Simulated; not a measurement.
# CuSe, a composed functional: a self-consistent calculation at fixed positions

Program: an electronic-structure code (development build), plane waves with its own PAW datasets. The cell is a known structure type with other elements put in, at an estimated volume. It was generated, and needn't be a real material.

## Input

Lengths are in Å, energies in eV and positions fractional. Keys for the starting density, mixing and convergence are left out.

```yaml
crystal:
  lattice:
    - [0.0, 2.718725, 2.718725]
    - [2.718725, 0.0, 2.718725]
    - [2.718725, 2.718725, 0.0]
  atoms:
    - { symbol: Cu, position: [0.0, 0.0, 0.0] }
    - { symbol: Se, position: [0.25, 0.25, 0.25] }
kpoints:
  mp_grid: { grid: [4, 4, 4], shift: [0, 0, 0] }
magnetization:
  spin_polarized: false
scf:
  occupations: { method: fermi_dirac }
hamiltonian:
  pseudopotentials: { kind: paw }
  xc: { preset: r2scan0, exx: 0.114 }
basis:
  ecutwfc: 500
```

## Result

The hybrid ran on the mesh above. Its free energy and density were then corrected to a 6×6×6 mesh, by adding the change that an r2SCAN run showed between the two meshes.

- Free energy: -12108.2743 eV per cell, -6054.1372 eV per atom (its zero depends on the PAW datasets)
- Valence electrons: 35
- k-points at the start of the run: 8
- Spin: not polarised

Electrons near each atom are the smooth valence density's integral over a sphere (radii in Å: Cu 1.40, Se 1.40). The spheres may overlap, only waves up to 11 Å⁻¹ are summed, and the values aren't ionic charges.

| Atom | Electrons |
|---|---|
| Cu 1 | 18.70 |
| Se 2 | 15.13 |

Long-wave Fourier components of the smooth valence density, as the integral over the cell of the density times exp(-iG·r), in electrons:

| h k l | d, Å | Re | Im |
|---|---|---|---|
| 0 0 1 | 3.139 | 14.8 | -11.2 |
| 0 1 0 | 3.139 | 14.8 | -11.2 |
| 1 0 0 | 3.139 | 14.8 | -11.2 |
| 1 1 1 | 3.139 | 14.8 | 11.2 |
| 0 1 1 | 2.719 | 3.74 | 0.00 |
| 1 0 1 | 2.719 | 3.74 | 0.00 |
| 1 1 0 | 2.719 | 3.74 | 0.00 |
| 0 1 -1 | 1.922 | 18.5 | 0.00 |
| 1 0 -1 | 1.922 | 18.5 | 0.00 |
| 1 1 2 | 1.922 | 18.5 | 0.00 |
| 1 2 1 | 1.922 | 18.5 | 0.00 |
| 1 -1 0 | 1.922 | 18.5 | 0.00 |
| 2 1 1 | 1.922 | 18.5 | 0.00 |
| 0 1 2 | 1.639 | 9.51 | 6.23 |

This state isn't known to be the ground state.
